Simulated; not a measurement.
# Cu2, PBE: a self-consistent calculation at fixed positions

Program: an electronic-structure code (development build), plane waves with its own PAW datasets. The system is an isolated atom, molecule or cluster in a periodic box.

## Input

Lengths are in Å, energies in eV and positions fractional. Keys for the starting density, mixing and convergence are left out.

```yaml
crystal:
  lattice:
    - [9.074342, 0.0, 0.0]
    - [0.0, 7.152893, 0.0]
    - [0.0, 0.0, 10.213107]
  atoms:
    - { symbol: Cu, position: [0.353271, 0.179877, 0.845329] }
    - { symbol: Cu, position: [0.620771, 0.204376, 0.624615] }
kpoints:
  mp_grid: { grid: [1, 1, 1], shift: [0.0, 0.0, 0.0] }
magnetization:
  spin_polarized: false
scf:
  occupations: { method: fermi_dirac }
  lower_state_search: "off"
hamiltonian:
  pseudopotentials: { kind: paw }
  xc: pbe
basis:
  ecutwfc: 420
```

## Result

- Free energy: -13244.2647 eV per cell, -6622.1323 eV per atom (its zero depends on the PAW datasets)
- Energy extrapolated to zero smearing: -13244.2495 eV per cell
- Valence electrons: 38
- k-points at the start of the run: 1
- Spin: not polarised

Electrons near each atom are the smooth valence density's integral over a sphere (radii in Å: Cu 1.40). The spheres may overlap, only waves up to 11 Å⁻¹ are summed, and the values aren't ionic charges.

| Atom | Electrons |
|---|---|
| Cu 1 | 17.88 |
| Cu 2 | 17.88 |

Long-wave Fourier components of the smooth valence density, as its integral over the cell times exp(-iG·r), in electrons:

| h k l | d, Å | Re | Im |
|---|---|---|---|
| 0 0 1 | 10.213 | -2.69 | 28.4 |
| 1 0 0 | 9.074 | -24.5 | -2.00 |
| 0 1 0 | 7.153 | 12.7 | -33.4 |
| 1 0 1 | 6.784 | 6.18 | -34.8 |
| 1 0 -1 | 6.784 | 0.02 | 1.58 |
| 0 1 1 | 5.859 | 25.6 | 12.6 |
| 0 1 -1 | 5.859 | -24.3 | -6.70 |
| 1 1 0 | 5.617 | -9.14 | 19.2 |
| 1 -1 0 | 5.617 | -7.01 | -24.2 |
| 0 0 2 | 5.107 | -6.32 | -1.21 |
| 1 1 1 | 4.922 | -28.4 | -17.0 |
| 1 1 -1 | 4.922 | -1.09 | -0.40 |
| 1 -1 1 | 4.922 | 33.2 | -6.32 |
| 1 -1 -1 | 4.922 | -3.75 | 1.48 |

This state isn't known to be the ground state.
